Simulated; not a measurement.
# O6CrSr2Ni, a composed functional: a self-consistent calculation at fixed positions

Program: an electronic-structure code (development build), plane waves with its own PAW datasets. The cell is a known structure type with other elements put in, at an estimated volume. It was generated, and needn't be a real material.

## Input

Lengths are in Å, energies in eV and positions fractional. Keys for the starting density, mixing and convergence are left out.

```yaml
crystal:
  lattice:
    - [0.0, 3.86362937, 3.86362937]
    - [3.86362937, 0.0, 3.86362937]
    - [3.86362937, 3.86362937, 0.0]
  atoms:
    - { symbol: O, position: [0.75, 0.25, 0.25] }
    - { symbol: O, position: [0.25, 0.75, 0.25] }
    - { symbol: O, position: [0.25, 0.75, 0.75] }
    - { symbol: O, position: [0.75, 0.25, 0.75] }
    - { symbol: O, position: [0.25, 0.25, 0.75] }
    - { symbol: O, position: [0.75, 0.75, 0.25] }
    - { symbol: Cr, position: [0.5, 0.5, 0.5] }
    - { symbol: Sr, position: [0.25, 0.25, 0.25] }
    - { symbol: Sr, position: [0.75, 0.75, 0.75] }
    - { symbol: Ni, position: [0.0, 0.0, 0.0] }
kpoints:
  mp_grid: { grid: [4, 4, 4], shift: [0.0, 0.0, 0.0] }
magnetization:
  spin_polarized: false
scf:
  occupations: { method: fermi_dirac }
  lower_state_search: "off"
hamiltonian:
  pseudopotentials: { kind: paw }
  xc:
    exchange: { pbe: { weight: 1.0, kappa: 1.261, mu: 0.1407 } }
    correlation: pbesol
basis:
  ecutwfc: 420
```

## Result

- Free energy: -19563.9761 eV per cell, -1956.3976 eV per atom (its zero depends on the PAW datasets)
- Energy extrapolated to zero smearing: -19563.8326 eV per cell
- Valence electrons: 88
- k-points at the start of the run: 8
- Spin: not polarised

Electrons near each atom are the smooth valence density's integral over a sphere (radii in Å: O 0.95, Cr 1.40, Sr 1.40, Ni 1.38). The spheres may overlap, only waves up to 11 Å⁻¹ are summed, and the values aren't ionic charges.

| Atom | Electrons |
|---|---|
| O 1 | 5.64 |
| O 2 | 5.64 |
| O 3 | 5.64 |
| O 4 | 5.64 |
| O 5 | 5.64 |
| O 6 | 5.64 |
| Cr 7 | 14.45 |
| Sr 8 | 8.03 |
| Sr 9 | 8.03 |
| Ni 10 | 18.55 |

Long-wave Fourier components of the smooth valence density, as its integral over the cell times exp(-iG·r), in electrons:

| h k l | d, Å | Re | Im |
|---|---|---|---|
| 0 1 0 | 4.461 | 4.24 | 0.00 |
| 1 0 0 | 4.461 | 4.24 | 0.00 |
| 0 0 1 | 4.461 | 4.24 | 0.00 |
| 1 1 1 | 4.461 | 4.24 | 0.00 |
| 1 1 0 | 3.864 | 23.5 | 0.00 |
| 0 1 1 | 3.864 | 23.5 | 0.00 |
| 1 0 1 | 3.864 | 23.5 | 0.00 |
| 0 1 -1 | 2.732 | 21.2 | 0.00 |
| 1 0 -1 | 2.732 | 21.2 | 0.00 |
| 1 2 1 | 2.732 | 21.2 | 0.00 |
| 1 -1 0 | 2.732 | 21.2 | 0.00 |
| 2 1 1 | 2.732 | 21.2 | 0.00 |
| 1 1 2 | 2.732 | 21.2 | 0.00 |
| 0 2 1 | 2.330 | 4.12 | 0.00 |

This state isn't known to be the ground state.
